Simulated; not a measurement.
# Lu2Si2Al, PBE: a self-consistent calculation at fixed positions

Program: an electronic-structure code (development build), plane waves with its own PAW datasets. The cell matches entry 1526754 of the Crystallography Open Database, at 1.028 times its volume per atom.

## Input

Lengths are in Å, energies in eV and positions fractional. Keys for the starting density, mixing and convergence are left out.

```yaml
crystal:
  lattice:
    - [0.0, 0.0, 4.038028]
    - [4.246944, -2.8572, 2.019014]
    - [4.246944, 2.8572, -2.019014]
  atoms:
    - { symbol: Lu, position: [0.5, 0.71113, 0.71113] }
    - { symbol: Lu, position: [0.5, 0.28887, 0.28887] }
    - { symbol: Si, position: [0.7893, 0.7107, 0.2893] }
    - { symbol: Si, position: [0.2107, 0.2893, 0.7107] }
    - { symbol: Al, position: [0.0, 0.0, 0.0] }
kpoints:
  mp_grid: { grid: [6, 4, 4], shift: [0.0, 0.5, 0.5] }
magnetization:
  spin_polarized: false
scf:
  occupations: { method: fermi_dirac }
  lower_state_search: "off"
hamiltonian:
  pseudopotentials: { kind: paw }
  xc: pbe
basis:
  ecutwfc: 420
```

## Result

- Free energy: -31277.4098 eV per cell, -6255.4820 eV per atom (its zero depends on the PAW datasets)
- Energy extrapolated to zero smearing: -31277.3761 eV per cell
- Valence electrons: 61
- k-points at the start of the run: 32
- Spin: not polarised

Electrons near each atom are the smooth valence density's integral over a sphere (radii in Å: Lu 1.40, Si 1.40, Al 1.40). The spheres may overlap, only waves up to 11 Å⁻¹ are summed, and the values aren't ionic charges.

| Atom | Electrons |
|---|---|
| Lu 1 | 22.91 |
| Lu 2 | 22.91 |
| Si 3 | 3.51 |
| Si 4 | 3.51 |
| Al 5 | 2.15 |

Long-wave Fourier components of the smooth valence density, as its integral over the cell times exp(-iG·r), in electrons:

| h k l | d, Å | Re | Im |
|---|---|---|---|
| 0 0 1 | 4.741 | -9.78 | 0.00 |
| 0 1 0 | 4.741 | -9.78 | 0.00 |
| 0 1 1 | 4.247 | -30.1 | 0.00 |
| 1 0 -1 | 3.647 | 6.72 | 0.00 |
| 1 1 0 | 3.647 | 6.72 | 0.00 |
| 1 0 0 | 3.298 | -34.8 | 0.00 |
| 1 1 -1 | 3.298 | -34.8 | 0.00 |
| 0 1 -1 | 2.857 | 32.0 | 0.00 |
| 1 0 -2 | 2.605 | 28.2 | 0.00 |
| 1 1 1 | 2.605 | 28.2 | 0.00 |
| 1 2 0 | 2.605 | 28.2 | 0.00 |
| 1 -1 -1 | 2.605 | 28.2 | 0.00 |
| 0 1 2 | 2.537 | 20.4 | 0.00 |
| 0 2 1 | 2.537 | 20.4 | 0.00 |

This state isn't known to be the ground state.
